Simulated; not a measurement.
# P8Y6, BLYP: a self-consistent calculation at fixed positions

Program: an electronic-structure code (development build), plane waves with its own PAW datasets. The cell is a known structure type with other elements put in, at an estimated volume. It was generated, and needn't be a real material.

## Input

Lengths are in Å, energies in eV and positions fractional. Keys for the starting density, mixing and convergence are left out.

```yaml
crystal:
  lattice:
    - [-4.259321, 4.259321, 4.259321]
    - [4.259321, -4.259321, 4.259321]
    - [4.259321, 4.259321, -4.259321]
  atoms:
    - { symbol: P, position: [0.166, 0.166, 0.166] }
    - { symbol: P, position: [0.834, 0.5, 0.0] }
    - { symbol: P, position: [0.5, 0.0, 0.334] }
    - { symbol: P, position: [0.0, 0.834, 0.5] }
    - { symbol: P, position: [0.334, 0.5, 0.0] }
    - { symbol: P, position: [0.666, 0.666, 0.666] }
    - { symbol: P, position: [0.0, 0.334, 0.5] }
    - { symbol: P, position: [0.5, 0.0, 0.834] }
    - { symbol: "Y", position: [0.25, 0.625, 0.375] }
    - { symbol: "Y", position: [0.375, 0.25, 0.625] }
    - { symbol: "Y", position: [0.75, 0.875, 0.125] }
    - { symbol: "Y", position: [0.125, 0.75, 0.875] }
    - { symbol: "Y", position: [0.625, 0.375, 0.25] }
    - { symbol: "Y", position: [0.875, 0.125, 0.75] }
kpoints:
  mp_grid: { grid: [3, 3, 3], shift: [0.5, 0.5, 0.5] }
magnetization:
  spin_polarized: false
scf:
  occupations: { method: fermi_dirac }
  lower_state_search: "off"
hamiltonian:
  pseudopotentials: { kind: paw }
  xc: blyp
basis:
  ecutwfc: 420
```

## Result

- Free energy: -29260.4988 eV per cell, -2090.0356 eV per atom (its zero depends on the PAW datasets)
- Energy extrapolated to zero smearing: -29260.3122 eV per cell
- Valence electrons: 106
- k-points at the start of the run: 4
- Spin: not polarised

Electrons near each atom are the smooth valence density's integral over a sphere (radii in Å: P 1.39, Y 1.40). The spheres may overlap, only waves up to 11 Å⁻¹ are summed, and the values aren't ionic charges.

| Atom | Electrons |
|---|---|
| P 1 | 4.46 |
| P 2 | 4.46 |
| P 3 | 4.46 |
| P 4 | 4.46 |
| P 5 | 4.46 |
| P 6 | 4.46 |
| P 7 | 4.46 |
| P 8 | 4.46 |
| Y 9 | 8.85 |
| Y 10 | 8.85 |
| Y 11 | 8.85 |
| Y 12 | 8.85 |
| Y 13 | 8.85 |
| Y 14 | 8.85 |

Long-wave Fourier components of the smooth valence density, as its integral over the cell times exp(-iG·r), in electrons:

| h k l | d, Å | Re | Im |
|---|---|---|---|
| 0 1 1 | 3.478 | 4.99 | 13.1 |
| 0 1 -2 | 3.478 | 4.99 | 13.1 |
| 1 0 1 | 3.478 | 4.99 | 13.1 |
| 1 0 -2 | 3.478 | -4.99 | -13.1 |
| 1 -2 0 | 3.478 | 4.99 | 13.1 |
| 1 -2 1 | 3.478 | -4.99 | -13.1 |
| 2 -1 0 | 3.478 | -4.99 | 13.1 |
| 2 -1 -1 | 3.478 | -4.99 | 13.1 |
| 0 2 -1 | 3.478 | -4.99 | 13.1 |
| 1 1 0 | 3.478 | 4.99 | 13.1 |
| 1 1 -2 | 3.478 | -4.99 | -13.1 |
| 2 0 -1 | 3.478 | 4.99 | -13.1 |
| 0 0 2 | 3.012 | -6.65 | 0.00 |
| 0 2 0 | 3.012 | -6.65 | 0.00 |

This state isn't known to be the ground state.
